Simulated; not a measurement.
# Cu2F4, r2SCAN +U: a self-consistent calculation at fixed positions

Program: an electronic-structure code (development build), plane waves with its own PAW datasets. The cell is a known structure type with other elements put in, at an estimated volume. It was generated, and needn't be a real material.

## Input

Lengths are in Å, energies in eV and positions fractional. Keys for the starting density, mixing and convergence are left out.

```yaml
crystal:
  lattice:
    - [4.70705409, 0.0, 0.0]
    - [0.0, 4.70705409, 0.0]
    - [0.0, 0.0, 3.0941899]
  atoms:
    - { symbol: Cu, position: [0.0, 0.0, 0.0], spin: 1.0 }
    - { symbol: Cu, position: [0.5, 0.5, 0.5], spin: -1.0 }
    - { symbol: F, position: [0.304, 0.304, 0.0] }
    - { symbol: F, position: [0.696, 0.696, 0.0] }
    - { symbol: F, position: [0.804, 0.196, 0.5] }
    - { symbol: F, position: [0.196, 0.804, 0.5] }
kpoints:
  mp_grid: { grid: [4, 4, 6], shift: [0.0, 0.0, 0.0] }
magnetization:
  spin_polarized: true
scf:
  occupations: { method: fermi_dirac, width: 0.0596 }
hamiltonian:
  pseudopotentials: { kind: paw }
  xc: r2scan
  hubbard:
    projectors: all-electron-ortho-atomic
    sites: [{ species: Cu, l: d, u_eff: 4.93 }]
basis:
  ecutwfc: 500
```

## Result

- Free energy: -16499.3580 eV per cell, -2749.8930 eV per atom (its zero depends on the PAW datasets)
- Energy extrapolated to zero smearing: -16499.3580 eV per cell
- Valence electrons: 66
- k-points at the start of the run: 28
- Spin: collinear
- Total spin moment of the cell: about 0.0 μB

Electrons near each atom are the smooth valence density's integral over a sphere (radii in Å: Cu 1.40, F 0.96). The spheres may overlap, only waves up to 11 Å⁻¹ are summed, and the values aren't ionic charges. The spin moments are the program's own, from other spheres that don't overlap.

| Atom | Electrons | Spin moment, μB |
|---|---|---|
| Cu 1 | 18.61 | 0.86 |
| Cu 2 | 18.61 | -0.86 |
| F 3 | 6.77 | 0.02 |
| F 4 | 6.77 | 0.02 |
| F 5 | 6.77 | -0.02 |
| F 6 | 6.77 | -0.02 |

Long-wave Fourier components of the smooth valence density, as its integral over the cell times exp(-iG·r), in electrons:

| h k l | d, Å | Re | Im |
|---|---|---|---|
| 1 1 0 | 3.328 | 32.4 | 0.00 |
| 1 -1 0 | 3.328 | 32.4 | 0.00 |
| 0 1 1 | 2.586 | 20.0 | 0.00 |
| 0 1 -1 | 2.586 | 20.0 | 0.00 |
| 1 0 1 | 2.586 | 20.0 | 0.00 |
| 1 0 -1 | 2.586 | 20.0 | 0.00 |
| 0 2 0 | 2.353 | 10.9 | 0.00 |
| 2 0 0 | 2.353 | 10.9 | 0.00 |
| 1 1 1 | 2.266 | -16.0 | 0.00 |
| 1 1 -1 | 2.266 | -16.0 | 0.00 |
| 1 -1 1 | 2.266 | 16.0 | 0.00 |
| 1 -1 -1 | 2.266 | 16.0 | 0.00 |
| 1 2 0 | 2.105 | 10.2 | 0.00 |
| 1 -2 0 | 2.105 | -10.2 | 0.00 |

This state isn't known to be the ground state.
